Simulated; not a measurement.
# HSbSiCa, r2SCAN with spin-orbit coupling: a self-consistent calculation at fixed positions

Program: an electronic-structure code (development build), plane waves with its own PAW datasets. The cell is a known structure type with other elements put in, then strained and with its atoms displaced. It was generated, and needn't be a real material.

## Input

Lengths are in Å, energies in eV and positions fractional. Keys for the starting density, mixing and convergence are left out.

```yaml
crystal:
  lattice:
    - [2.193674, 3.800303, -0.002037]
    - [-2.209423, 3.809395, -0.007985]
    - [0.006739, -0.006555, 5.002445]
  atoms:
    - { symbol: H, position: [0.666372, 0.675503, 0.954182] }
    - { symbol: Sb, position: [0.303093, 0.310329, 0.439137] }
    - { symbol: Si, position: [0.666686, 0.667406, 0.584265] }
    - { symbol: Ca, position: [0.988258, 0.01482, 0.979346] }
kpoints:
  mp_grid: { grid: [5, 5, 4], shift: [0.0, 0.0, 0.0] }
magnetization:
  noncollinear: true
  spin_orbit: true
scf:
  occupations: { method: fermi_dirac, width: 0.0123 }
hamiltonian:
  pseudopotentials: { kind: paw_fr }
  xc: r2scan
basis:
  ecutwfc: 500
```

## Result

- Free energy: -8964.2939 eV per cell, -2241.0735 eV per atom (its zero depends on the PAW datasets)
- Energy extrapolated to zero smearing: -8964.2930 eV per cell
- Valence electrons: 30
- k-points at the start of the run: 51
- Spin: spinor wavefunctions, with every site's spin moment under 0.01 μB

Electrons near each atom are the smooth valence density's integral over a sphere (radii in Å: H 0.66, Sb 1.40, Si 1.40, Ca 1.40). The spheres may overlap, only waves up to 11 Å⁻¹ are summed, and the values aren't ionic charges.

| Atom | Electrons |
|---|---|
| H 1 | 0.63 |
| Sb 2 | 13.25 |
| Si 3 | 3.32 |
| Ca 4 | 8.35 |

Long-wave Fourier components of the smooth valence density, as its integral over the cell times exp(-iG·r), in electrons:

| h k l | d, Å | Re | Im |
|---|---|---|---|
| 0 0 1 | 5.002 | -5.03 | -2.03 |
| 0 1 0 | 3.818 | 1.41 | -8.16 |
| 1 1 0 | 3.805 | -2.74 | 4.52 |
| 1 0 0 | 3.804 | 1.83 | -7.23 |
| 0 1 -1 | 3.040 | 12.5 | 5.41 |
| 1 1 -1 | 3.032 | 9.09 | -8.22 |
| 0 1 1 | 3.030 | 5.04 | 8.60 |
| 1 0 1 | 3.030 | 4.49 | 9.50 |
| 1 0 -1 | 3.027 | 12.2 | 6.59 |
| 1 1 1 | 3.025 | 14.7 | -2.41 |
| 0 0 2 | 2.501 | 10.7 | 6.17 |
| 1 2 0 | 2.202 | 10.6 | 2.50 |
| 1 -1 0 | 2.201 | 11.3 | 1.01 |
| 2 1 0 | 2.194 | 10.4 | 3.46 |

This state isn't known to be the ground state.
